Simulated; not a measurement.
# N4S4Sr2C4, a composed functional: a self-consistent calculation at fixed positions

Program: an electronic-structure code (development build), plane waves with its own PAW datasets. The cell is strained, with displaced atoms. It was generated, and needn't be a real material.

## Input

Lengths are in Å, energies in eV and positions fractional. Keys for the starting density, mixing and convergence are left out.

```yaml
crystal:
  lattice:
    - [5.106533, 3.353001, 0.02595]
    - [5.107776, -3.354849, -0.05536]
    - [0.215701, -0.10054, -8.378877]
  atoms:
    - { symbol: "N", position: [0.718646, 0.161828, 0.447008] }
    - { symbol: "N", position: [0.831617, 0.277113, 0.054059] }
    - { symbol: "N", position: [0.281293, 0.835561, 0.55657] }
    - { symbol: "N", position: [0.169043, 0.709051, 0.951758] }
    - { symbol: S, position: [0.228584, 0.343391, 0.324287] }
    - { symbol: S, position: [0.642125, 0.761312, 0.176209] }
    - { symbol: S, position: [0.757351, 0.657699, 0.668647] }
    - { symbol: S, position: [0.346665, 0.247159, 0.825848] }
    - { symbol: Sr, position: [0.094514, 0.89562, 0.246416] }
    - { symbol: Sr, position: [0.913444, 0.091847, 0.755641] }
    - { symbol: C, position: [0.510226, 0.254178, 0.39298] }
    - { symbol: C, position: [0.759017, 0.484936, 0.107183] }
    - { symbol: C, position: [0.486534, 0.750884, 0.600738] }
    - { symbol: C, position: [0.239507, 0.51499, 0.897174] }
kpoints:
  mp_grid: { grid: [3, 3, 2], shift: [0.0, 0.5, 0.0] }
magnetization:
  spin_polarized: false
scf:
  occupations: { method: fermi_dirac }
  lower_state_search: "off"
hamiltonian:
  pseudopotentials: { kind: paw }
  xc: { exchange: { slater: 0.39, rpbe: 0.61 }, correlation: lda }
basis:
  ecutwfc: 420
```

## Result

- Free energy: -13231.9376 eV per cell, -945.1384 eV per atom (its zero depends on the PAW datasets)
- Energy extrapolated to zero smearing: -13231.9376 eV per cell
- Valence electrons: 80
- k-points at the start of the run: 10
- Spin: not polarised

Electrons near each atom are the smooth valence density's integral over a sphere (radii in Å: N 1.02, S 1.32, Sr 1.40, C 1.06). The spheres may overlap, only waves up to 11 Å⁻¹ are summed, and the values aren't ionic charges.

| Atom | Electrons |
|---|---|
| N 1 | 5.14 |
| N 2 | 5.13 |
| N 3 | 5.26 |
| N 4 | 5.29 |
| S 5 | 5.58 |
| S 6 | 5.59 |
| S 7 | 5.70 |
| S 8 | 5.67 |
| Sr 9 | 7.95 |
| Sr 10 | 7.94 |
| C 11 | 4.48 |
| C 12 | 4.45 |
| C 13 | 4.74 |
| C 14 | 4.75 |

Long-wave Fourier components of the smooth valence density, as the integral over the cell of the density times exp(-iG·r), in electrons:

| h k l | d, Å | Re | Im |
|---|---|---|---|
| 0 0 1 | 8.376 | 0.34 | -0.40 |
| 1 0 0 | 5.606 | 4.25 | -0.58 |
| 0 1 0 | 5.605 | 3.51 | 0.45 |
| 1 1 0 | 5.105 | 12.7 | 0.15 |
| 0 1 1 | 4.737 | -8.03 | -0.13 |
| 1 0 -1 | 4.669 | 7.79 | -0.42 |
| 1 0 1 | 4.649 | 8.83 | -0.29 |
| 0 1 -1 | 4.583 | -7.80 | -0.58 |
| 1 1 1 | 4.416 | 0.68 | 0.61 |
| 1 1 -1 | 4.305 | 0.50 | 0.53 |
| 0 0 2 | 4.188 | -5.32 | -0.35 |
| 0 1 2 | 3.414 | 7.63 | -0.14 |
| 1 0 -2 | 3.362 | -18.6 | -0.10 |
| 1 -1 0 | 3.353 | -1.35 | 0.65 |

This state isn't known to be the ground state.
